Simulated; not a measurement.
# Mn2Sn2O6, PBE: a self-consistent calculation at fixed positions

Program: an electronic-structure code (development build), plane waves with its own PAW datasets. The cell matches entry 1004021 of the Crystallography Open Database, at 0.972 times its volume per atom.

## Input

Lengths are in Å, energies in eV and positions fractional. Keys for the starting density, mixing and convergence are left out.

```yaml
crystal:
  lattice:
    - [0.0, -3.000544, 4.377597]
    - [2.477264, -1.693048, -4.377597]
    - [3.20776, 1.693048, 4.377597]
  atoms:
    - { symbol: Mn, position: [0.6383, 0.3617, 0.0851] }
    - { symbol: Mn, position: [0.3617, 0.6383, 0.9149] }
    - { symbol: Sn, position: [0.8488, 0.1512, 0.4536] }
    - { symbol: Sn, position: [0.1512, 0.8488, 0.5464] }
    - { symbol: O, position: [0.04, 0.557, 0.744] }
    - { symbol: O, position: [0.443, 0.227, 0.744] }
    - { symbol: O, position: [0.773, 0.96, 0.744] }
    - { symbol: O, position: [0.96, 0.443, 0.256] }
    - { symbol: O, position: [0.557, 0.773, 0.256] }
    - { symbol: O, position: [0.227, 0.04, 0.256] }
kpoints:
  mp_grid: { grid: [4, 4, 4], shift: [0.0, 0.0, 0.5] }
magnetization:
  spin_polarized: false
scf:
  occupations: { method: fermi_dirac }
  lower_state_search: "off"
hamiltonian:
  pseudopotentials: { kind: paw }
  xc: pbe
basis:
  ecutwfc: 420
```

## Result

- Free energy: -23245.5913 eV per cell, -2324.5591 eV per atom (its zero depends on the PAW datasets)
- Energy extrapolated to zero smearing: -23245.3913 eV per cell
- Valence electrons: 94
- k-points at the start of the run: 12
- Spin: not polarised

Electrons near each atom are the smooth valence density's integral over a sphere (radii in Å: Mn 1.40, Sn 1.40, O 0.95). The spheres may overlap, only waves up to 11 Å⁻¹ are summed, and the values aren't ionic charges.

| Atom | Electrons |
|---|---|
| Mn 1 | 14.31 |
| Mn 2 | 14.31 |
| Sn 3 | 12.83 |
| Sn 4 | 12.83 |
| O 5 | 5.71 |
| O 6 | 5.71 |
| O 7 | 5.71 |
| O 8 | 5.71 |
| O 9 | 5.71 |
| O 10 | 5.71 |

Long-wave Fourier components of the smooth valence density, as its integral over the cell times exp(-iG·r), in electrons:

| h k l | d, Å | Re | Im |
|---|---|---|---|
| 0 0 1 | 4.789 | -0.06 | 0.00 |
| 1 0 0 | 4.378 | -2.07 | 0.00 |
| 1 -1 1 | 4.378 | -2.07 | 0.00 |
| 0 1 0 | 4.378 | -2.07 | 0.00 |
| 1 0 1 | 3.872 | -14.1 | 0.00 |
| 0 1 -1 | 3.872 | -14.1 | 0.00 |
| 1 -1 0 | 3.872 | -14.1 | 0.00 |
| 1 0 -1 | 2.830 | -27.7 | 0.00 |
| 1 -1 2 | 2.830 | -27.7 | 0.00 |
| 0 1 1 | 2.830 | -27.7 | 0.00 |
| 2 -1 1 | 2.654 | 22.2 | 0.00 |
| 1 1 0 | 2.654 | 22.2 | 0.00 |
| 1 -2 1 | 2.654 | 22.2 | 0.00 |
| 1 0 2 | 2.436 | 5.89 | 0.00 |

This state isn't known to be the ground state.
